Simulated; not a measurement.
# Co4B4, r2SCAN: a self-consistent calculation at fixed positions

Program: an electronic-structure code (development build), plane waves with its own PAW datasets. The cell is strained, with displaced atoms. It was generated, and needn't be a real material.

## Input

Lengths are in Å, energies in eV and positions fractional. Keys for the starting density, mixing and convergence are left out.

```yaml
crystal:
  lattice:
    - [3.910646, -0.003258, -0.001315]
    - [-0.004327, 5.187097, 0.000101]
    - [-0.001101, 6.4e-05, 3.288221]
  atoms:
    - { symbol: Co, position: [0.102805, 0.12418, 0.322306] }
    - { symbol: Co, position: [0.863394, 0.800668, 0.745268] }
    - { symbol: Co, position: [0.625393, 0.308774, 0.781714] }
    - { symbol: Co, position: [0.383724, 0.667479, 0.29071] }
    - { symbol: B, position: [0.630695, 0.050445, 0.263669] }
    - { symbol: B, position: [0.370878, 0.998507, 0.753155] }
    - { symbol: B, position: [0.139403, 0.511954, 0.721417] }
    - { symbol: B, position: [0.814536, 0.512021, 0.262322] }
kpoints:
  mp_grid: { grid: [5, 4, 6], shift: [0.5, 0.5, 0.0] }
magnetization:
  spin_polarized: false
scf:
  occupations: { method: fermi_dirac, width: 0.0142 }
  lower_state_search: "off"
hamiltonian:
  pseudopotentials: { kind: paw }
  xc: r2scan
basis:
  ecutwfc: 500
```

## Result

- Free energy: -21152.1657 eV per cell, -2644.0207 eV per atom (its zero depends on the PAW datasets)
- Energy extrapolated to zero smearing: -21152.1656 eV per cell
- Valence electrons: 80
- k-points at the start of the run: 60
- Spin: not polarised

Electrons near each atom are the smooth valence density's integral over a sphere (radii in Å: Co 1.39, B 1.15). The spheres may overlap, only waves up to 11 Å⁻¹ are summed, and the values aren't ionic charges.

| Atom | Electrons |
|---|---|
| Co 1 | 17.58 |
| Co 2 | 17.53 |
| Co 3 | 17.65 |
| Co 4 | 17.61 |
| B 5 | 3.27 |
| B 6 | 3.35 |
| B 7 | 3.25 |
| B 8 | 3.16 |

Long-wave Fourier components of the smooth valence density, as the integral over the cell of the density times exp(-iG·r), in electrons:

| h k l | d, Å | Re | Im |
|---|---|---|---|
| 0 1 0 | 5.187 | 2.46 | 2.44 |
| 1 0 0 | 3.911 | -0.61 | 3.07 |
| 0 0 1 | 3.288 | -7.50 | 1.51 |
| 1 -1 0 | 3.125 | 13.1 | -3.11 |
| 1 1 0 | 3.120 | 16.3 | -0.42 |
| 0 1 1 | 2.777 | -1.29 | -3.88 |
| 0 1 -1 | 2.777 | -4.77 | 0.82 |
| 0 2 0 | 2.594 | -19.8 | -7.98 |
| 1 0 -1 | 2.518 | 23.2 | 6.50 |
| 1 0 1 | 2.516 | -30.7 | 6.18 |
| 1 -1 -1 | 2.266 | -29.7 | -3.20 |
| 1 -1 1 | 2.265 | 19.5 | -7.08 |
| 1 1 -1 | 2.264 | 25.0 | 13.3 |
| 1 1 1 | 2.263 | -27.0 | -1.46 |

This state isn't known to be the ground state. Spin polarisation was switched off, and a magnetic state may lie much lower.
